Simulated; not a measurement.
# S3Sr2Cu, a composed functional: a self-consistent calculation at fixed positions

Program: an electronic-structure code (development build), plane waves with its own PAW datasets. The cell is a known structure type with other elements put in, at an estimated volume. It was generated, and needn't be a real material.

## Input

Lengths are in Å, energies in eV and positions fractional. Keys for the starting density, mixing and convergence are left out.

```yaml
crystal:
  lattice:
    - [0.0, 0.0, 3.9594285]
    - [0.0, -4.42587586, 0.0]
    - [7.18618487, 2.21293743, -1.97971425]
  atoms:
    - { symbol: S, position: [0.0, 0.0, 0.0] }
    - { symbol: Sr, position: [0.3521, 0.8521, 0.7042] }
    - { symbol: Sr, position: [0.6479, 0.1479, 0.2958] }
    - { symbol: Cu, position: [0.0, 0.5, 0.0], spin: 1.0 }
    - { symbol: S, position: [0.1547, 0.6547, 0.3094] }
    - { symbol: S, position: [0.8453, 0.3453, 0.6906] }
kpoints:
  mp_grid: { grid: [3, 3, 2], shift: [0, 0, 0] }
magnetization:
  spin_polarized: true
scf:
  occupations: { method: fermi_dirac }
hamiltonian:
  pseudopotentials: { kind: paw }
  xc:
    exchange: pbe
    correlation: pbe
    exx: { coeff: 0.409, omega: 0.313 }
basis:
  ecutwfc: 420
```

## Result

The hybrid ran on the mesh above. Its free energy and density were then corrected to a 5×4×3 mesh, by adding the change that a PBE run showed between the two meshes.

- Free energy: -16437.9043 eV per cell, -2739.6507 eV per atom (its zero depends on the PAW datasets)
- Valence electrons: 57
- k-points at the start of the run: 10
- Spin: collinear
- Total spin moment of the cell: about -0.3 μB

Electrons near each atom are the smooth valence density's integral over a sphere (radii in Å: S 1.32, Sr 1.40, Cu 1.40). The spheres may overlap, only waves up to 11 Å⁻¹ are summed, and the values aren't ionic charges. The spin moments are the program's own, from other spheres that don't overlap.

| Atom | Electrons | Spin moment, μB |
|---|---|---|
| S 1 | 5.60 | -0.05 |
| Sr 2 | 8.11 | 0.00 |
| Sr 3 | 8.11 | 0.00 |
| Cu 4 | 19.03 | -0.18 |
| S 5 | 5.49 | -0.03 |
| S 6 | 5.49 | -0.03 |

Long-wave Fourier components of the smooth valence density, as its integral over the cell times exp(-iG·r), in electrons:

| h k l | d, Å | Re | Im |
|---|---|---|---|
| 0 0 1 | 7.186 | 14.6 | 0.00 |
| 0 1 0 | 4.230 | -9.17 | 0.00 |
| 0 1 -1 | 4.230 | -9.17 | 0.00 |
| 1 0 0 | 3.817 | 16.8 | 0.00 |
| 1 0 -1 | 3.817 | 16.8 | 0.00 |
| 0 0 2 | 3.593 | 4.42 | 0.00 |
| 0 1 1 | 3.251 | -15.4 | 0.00 |
| 0 1 -2 | 3.251 | -15.4 | 0.00 |
| 1 0 1 | 3.052 | 20.9 | 0.00 |
| 1 0 -2 | 3.052 | 20.9 | 0.00 |
| 1 1 -1 | 2.951 | -26.1 | 0.00 |
| 1 -1 0 | 2.951 | -26.1 | 0.00 |
| 1 1 0 | 2.730 | -7.74 | 0.00 |
| 1 1 -2 | 2.730 | -7.74 | 0.00 |

This state isn't known to be the ground state.
